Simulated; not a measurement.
# F2Br6, PBE: a self-consistent calculation at fixed positions

Program: an electronic-structure code (development build), plane waves with its own PAW datasets. The cell is a known structure type with other elements put in, at an estimated volume, with no exact symmetry. It was generated, and needn't be a real material.

## Input

Lengths are in Å, energies in eV and positions fractional. Keys for the starting density, mixing and convergence are left out.

```yaml
crystal:
  lattice:
    - [3.78122339, 6.44783363, -0.09343069]
    - [-3.73963217, 6.423821, -0.18643423]
    - [0.05147636, -0.08943342, 4.12849972]
  atoms:
    - { symbol: F, position: [0.320472, 0.32734, 0.219448] }
    - { symbol: F, position: [0.666778, 0.662188, 0.722511] }
    - { symbol: Br, position: [0.3661, 0.891646, 0.256316] }
    - { symbol: Br, position: [0.076708, 0.289811, 0.710293] }
    - { symbol: Br, position: [0.729943, 0.354459, 0.26376] }
    - { symbol: Br, position: [0.622331, 0.119531, 0.760323] }
    - { symbol: Br, position: [0.912643, 0.677245, 0.260186] }
    - { symbol: Br, position: [0.275791, 0.613313, 0.757124] }
kpoints:
  mp_grid: { grid: [3, 3, 5], shift: [0.5, 0.5, 0.0] }
magnetization:
  spin_polarized: true
scf:
  occupations: { method: cold, width: 0.0211 }
hamiltonian:
  pseudopotentials: { kind: paw }
  xc: pbe
basis:
  ecutwfc: 420
```

## Result

- Free energy: -18306.6739 eV per cell, -2288.3342 eV per atom (its zero depends on the PAW datasets)
- Energy extrapolated to zero smearing: -18306.6742 eV per cell
- Valence electrons: 56
- k-points at the start of the run: 23
- Spin: collinear
- Total spin moment of the cell: about 2.5 μB

Electrons near each atom are the smooth valence density's integral over a sphere (radii in Å: F 0.96, Br 1.40). The spheres may overlap, only waves up to 11 Å⁻¹ are summed, and the values aren't ionic charges. The spin moments are the program's own, from other spheres that don't overlap.

| Atom | Electrons | Spin moment, μB |
|---|---|---|
| F 1 | 6.50 | 0.13 |
| F 2 | 6.50 | 0.22 |
| Br 3 | 5.68 | 0.27 |
| Br 4 | 5.68 | 0.02 |
| Br 5 | 5.68 | 0.21 |
| Br 6 | 5.69 | 0.31 |
| Br 7 | 5.67 | 0.44 |
| Br 8 | 5.66 | 0.52 |

Long-wave Fourier components of the smooth valence density, as its integral over the cell times exp(-iG·r), in electrons:

| h k l | d, Å | Re | Im |
|---|---|---|---|
| 1 0 0 | 6.512 | -5.84 | -0.20 |
| 0 1 0 | 6.471 | -9.71 | -1.68 |
| 1 1 0 | 6.431 | -7.11 | -0.93 |
| 0 0 1 | 4.125 | -1.25 | -0.10 |
| 1 -1 0 | 3.760 | 0.98 | 0.05 |
| 2 1 0 | 3.736 | 2.74 | 0.10 |
| 1 2 0 | 3.713 | 6.84 | -0.89 |
| 0 1 -1 | 3.549 | 4.47 | -0.77 |
| 1 1 -1 | 3.543 | -2.59 | 1.84 |
| 1 0 -1 | 3.485 | 4.07 | -1.05 |
| 1 0 1 | 3.484 | -5.96 | -2.46 |
| 0 1 1 | 3.412 | -3.71 | -1.44 |
| 1 1 1 | 3.405 | 3.57 | 3.84 |
| 2 0 0 | 3.256 | -9.43 | -0.07 |

This state isn't known to be the ground state.
